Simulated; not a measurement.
# Si2Ti5B, PBE: a self-consistent calculation at fixed positions

Program: an electronic-structure code (development build), plane waves with its own PAW datasets. The cell is a crystal's, with a point defect. It was generated, and needn't be a real material.

## Input

Lengths are in Å, energies in eV and positions fractional. Keys for the starting density, mixing and convergence are left out.

```yaml
crystal:
  lattice:
    - [3.390406, 5.830095, -0.171582]
    - [-3.558417, 5.927096, -0.083436]
    - [-0.043256, -0.072253, 3.489594]
  atoms:
    - { symbol: Si, position: [0.356065, 0.310959, 0.491423] }
    - { symbol: Si, position: [0.688531, 0.674341, 0.453042] }
    - { symbol: Ti, position: [0.606955, 0.388496, 0.979167] }
    - { symbol: Ti, position: [0.386507, 0.029346, 0.005027] }
    - { symbol: Ti, position: [0.211662, 0.799146, 0.570958] }
    - { symbol: Ti, position: [0.732739, 0.013801, 0.460041] }
    - { symbol: Ti, position: [0.024478, 0.236306, 0.512417] }
    - { symbol: B, position: [0.976914, 0.984898, 0.008701] }
kpoints:
  mp_grid: { grid: [3, 3, 5], shift: [0.5, 0.5, 0.0] }
magnetization:
  spin_polarized: false
scf:
  occupations: { method: fermi_dirac }
  lower_state_search: "off"
hamiltonian:
  pseudopotentials: { kind: paw }
  xc: pbe
basis:
  ecutwfc: 420
```

## Result

- Free energy: -13926.4206 eV per cell, -1740.8026 eV per atom (its zero depends on the PAW datasets)
- Energy extrapolated to zero smearing: -13926.2669 eV per cell
- Valence electrons: 71
- k-points at the start of the run: 23
- Spin: not polarised

Electrons near each atom are the smooth valence density's integral over a sphere (radii in Å: Si 1.40, Ti 1.40, B 1.15). The spheres may overlap, only waves up to 11 Å⁻¹ are summed, and the values aren't ionic charges.

| Atom | Electrons |
|---|---|
| Si 1 | 3.62 |
| Si 2 | 3.20 |
| Ti 3 | 10.78 |
| Ti 4 | 11.01 |
| Ti 5 | 10.89 |
| Ti 6 | 11.16 |
| Ti 7 | 10.91 |
| B 8 | 2.76 |

Long-wave Fourier components of the smooth valence density, as its integral over the cell times exp(-iG·r), in electrons:

| h k l | d, Å | Re | Im |
|---|---|---|---|
| 0 1 0 | 6.056 | 16.8 | -9.91 |
| 1 0 0 | 5.904 | -4.76 | -0.89 |
| 1 1 0 | 5.873 | 9.79 | -4.64 |
| 0 0 1 | 3.486 | -8.48 | 2.24 |
| 1 -1 0 | 3.473 | -5.25 | -3.38 |
| 1 2 0 | 3.454 | -13.4 | 7.64 |
| 2 1 0 | 3.369 | -7.73 | -4.27 |
| 1 0 -1 | 3.061 | -21.2 | -0.78 |
| 1 1 -1 | 3.056 | -4.72 | -7.14 |
| 0 2 0 | 3.028 | 2.13 | 6.32 |
| 0 1 1 | 3.022 | -7.62 | -5.68 |
| 0 1 -1 | 3.021 | -4.07 | -2.37 |
| 2 0 0 | 2.952 | -3.46 | -6.28 |
| 1 0 1 | 2.946 | -11.9 | 1.29 |

This state isn't known to be the ground state.
